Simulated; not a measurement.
# Sn2Cd2S8Li4, LDA: a self-consistent calculation at fixed positions

Program: an electronic-structure code (development build), plane waves with its own PAW datasets. The cell is strained, with displaced atoms. It was generated, and needn't be a real material.

## Input

Lengths are in Å, energies in eV and positions fractional. Keys for the starting density, mixing and convergence are left out.

```yaml
crystal:
  lattice:
    - [7.869635, 0.046162, 0.022686]
    - [0.040434, 7.25891, 0.097769]
    - [0.018503, 0.091037, 6.413914]
  atoms:
    - { symbol: Sn, position: [0.549647, 0.183378, 0.81654] }
    - { symbol: Sn, position: [0.000252, 0.840698, 0.282798] }
    - { symbol: Cd, position: [0.530853, 0.841794, 0.272251] }
    - { symbol: Cd, position: [0.013337, 0.141019, 0.817331] }
    - { symbol: S, position: [0.517024, 0.182158, 0.139179] }
    - { symbol: S, position: [0.990642, 0.791433, 0.61856] }
    - { symbol: S, position: [0.512689, 0.841382, 0.694288] }
    - { symbol: S, position: [0.981133, 0.13898, 0.156744] }
    - { symbol: S, position: [0.241532, 0.361813, 0.711955] }
    - { symbol: S, position: [0.231453, 0.678871, 0.190695] }
    - { symbol: S, position: [0.731744, 0.37446, 0.693216] }
    - { symbol: S, position: [0.759871, 0.644217, 0.189733] }
    - { symbol: Li, position: [0.265295, 0.28167, 0.315718] }
    - { symbol: Li, position: [0.285414, 0.650128, 0.832039] }
    - { symbol: Li, position: [0.771206, 0.310186, 0.34913] }
    - { symbol: Li, position: [0.741649, 0.650233, 0.801734] }
kpoints:
  mp_grid: { grid: [3, 3, 3], shift: [0.5, 0.0, 0.0] }
magnetization:
  spin_polarized: false
scf:
  occupations: { method: methfessel_paxton, width: 0.2523 }
  lower_state_search: "off"
hamiltonian:
  pseudopotentials: { kind: paw }
  xc: lda
basis:
  ecutwfc: 420
```

## Result

- Free energy: -35766.5796 eV per cell, -2235.4112 eV per atom (its zero depends on the PAW datasets)
- Energy extrapolated to zero smearing: -35766.5796 eV per cell
- Valence electrons: 128
- k-points at the start of the run: 14
- Spin: not polarised

Electrons near each atom are the smooth valence density's integral over a sphere (radii in Å: Sn 1.40, Cd 1.40, S 1.32, Li 1.40). The spheres may overlap, only waves up to 11 Å⁻¹ are summed, and the values aren't ionic charges.

| Atom | Electrons |
|---|---|
| Sn 1 | 12.73 |
| Sn 2 | 12.77 |
| Cd 3 | 18.76 |
| Cd 4 | 18.88 |
| S 5 | 5.61 |
| S 6 | 5.42 |
| S 7 | 5.20 |
| S 8 | 5.58 |
| S 9 | 5.23 |
| S 10 | 5.40 |
| S 11 | 5.54 |
| S 12 | 5.36 |
| Li 13 | 2.55 |
| Li 14 | 2.90 |
| Li 15 | 2.83 |
| Li 16 | 3.11 |

Long-wave Fourier components of the smooth valence density, as the integral over the cell of the density times exp(-iG·r), in electrons:

| h k l | d, Å | Re | Im |
|---|---|---|---|
| 1 0 0 | 7.869 | 0.89 | 7.80 |
| 0 1 0 | 7.256 | 25.9 | 1.56 |
| 0 0 1 | 6.412 | 8.18 | -1.51 |
| 1 1 0 | 5.365 | 2.78 | -4.99 |
| 1 -1 0 | 5.305 | 3.54 | 8.18 |
| 1 0 1 | 4.984 | 2.09 | 7.78 |
| 1 0 -1 | 4.957 | -0.92 | -9.07 |
| 0 1 1 | 4.872 | 42.0 | -18.5 |
| 0 1 -1 | 4.740 | -32.9 | -9.25 |
| 1 1 1 | 4.165 | 5.39 | 8.03 |
| 1 -1 -1 | 4.121 | 0.61 | -1.77 |
| 1 1 -1 | 4.066 | 3.60 | -11.6 |
| 1 -1 1 | 4.055 | 1.90 | 7.90 |
| 2 0 0 | 3.935 | 38.9 | -14.4 |

This state isn't known to be the ground state.
